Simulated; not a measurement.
# Fe4In4P4, r2SCAN: a self-consistent calculation at fixed positions

Program: an electronic-structure code (development build), plane waves with its own PAW datasets. The cell is a known structure type with other elements put in, then strained and with its atoms displaced. It was generated, and needn't be a real material.

## Input

Lengths are in Å, energies in eV and positions fractional. Keys for the starting density, mixing and convergence are left out.

```yaml
crystal:
  lattice:
    - [6.342318, -0.032355, 0.083411]
    - [-0.019797, 3.940668, -0.032654]
    - [0.095208, -0.060917, 7.247503]
  atoms:
    - { symbol: Fe, position: [0.14691, 0.25894, 0.567032] }
    - { symbol: Fe, position: [0.368918, 0.733263, 0.076016] }
    - { symbol: Fe, position: [0.656978, 0.268688, 0.936177] }
    - { symbol: Fe, position: [0.870459, 0.736959, 0.436638] }
    - { symbol: In, position: [0.036681, 0.272831, 0.181409] }
    - { symbol: In, position: [0.475548, 0.758342, 0.674196] }
    - { symbol: In, position: [0.524221, 0.239819, 0.316395] }
    - { symbol: In, position: [0.978929, 0.752938, 0.82588] }
    - { symbol: P, position: [0.755538, 0.270113, 0.621813] }
    - { symbol: P, position: [0.729622, 0.738879, 0.114213] }
    - { symbol: P, position: [0.26449, 0.256493, 0.857942] }
    - { symbol: P, position: [0.231266, 0.754022, 0.375968] }
kpoints:
  mp_grid: { grid: [3, 5, 3], shift: [0.5, 0.5, 0.5] }
magnetization:
  spin_polarized: false
scf:
  occupations: { method: fermi_dirac }
  lower_state_search: "off"
hamiltonian:
  pseudopotentials: { kind: paw }
  xc: r2scan
basis:
  ecutwfc: 500
```

## Result

- Free energy: -43423.4821 eV per cell, -3618.6235 eV per atom (its zero depends on the PAW datasets)
- Energy extrapolated to zero smearing: -43423.3336 eV per cell
- Valence electrons: 136
- k-points at the start of the run: 23
- Spin: not polarised

Electrons near each atom are the smooth valence density's integral over a sphere (radii in Å: Fe 1.40, In 1.40, P 1.39). The spheres may overlap, only waves up to 11 Å⁻¹ are summed, and the values aren't ionic charges.

| Atom | Electrons |
|---|---|
| Fe 1 | 15.94 |
| Fe 2 | 15.89 |
| Fe 3 | 15.91 |
| Fe 4 | 15.85 |
| In 5 | 11.57 |
| In 6 | 11.59 |
| In 7 | 11.58 |
| In 8 | 11.59 |
| P 9 | 4.81 |
| P 10 | 4.89 |
| P 11 | 4.81 |
| P 12 | 4.92 |

Long-wave Fourier components of the smooth valence density, as its integral over the cell times exp(-iG·r), in electrons:

| h k l | d, Å | Re | Im |
|---|---|---|---|
| 0 0 1 | 7.245 | -0.45 | -0.80 |
| 1 0 0 | 6.340 | 0.48 | -0.65 |
| 1 0 1 | 4.834 | -16.6 | 3.71 |
| 1 0 -1 | 4.711 | -14.2 | 1.37 |
| 0 1 0 | 3.940 | -5.41 | 0.07 |
| 0 0 2 | 3.622 | 11.6 | -1.87 |
| 0 1 -1 | 3.486 | 1.64 | -1.34 |
| 0 1 1 | 3.438 | -5.20 | 0.80 |
| 1 -1 0 | 3.361 | -1.36 | -0.32 |
| 1 1 0 | 3.332 | -1.34 | -0.76 |
| 1 0 2 | 3.181 | -22.3 | 6.63 |
| 2 0 0 | 3.170 | 12.6 | -0.53 |
| 1 0 -2 | 3.111 | 25.2 | -0.96 |
| 1 -1 1 | 3.082 | -22.1 | 3.11 |

This state isn't known to be the ground state.
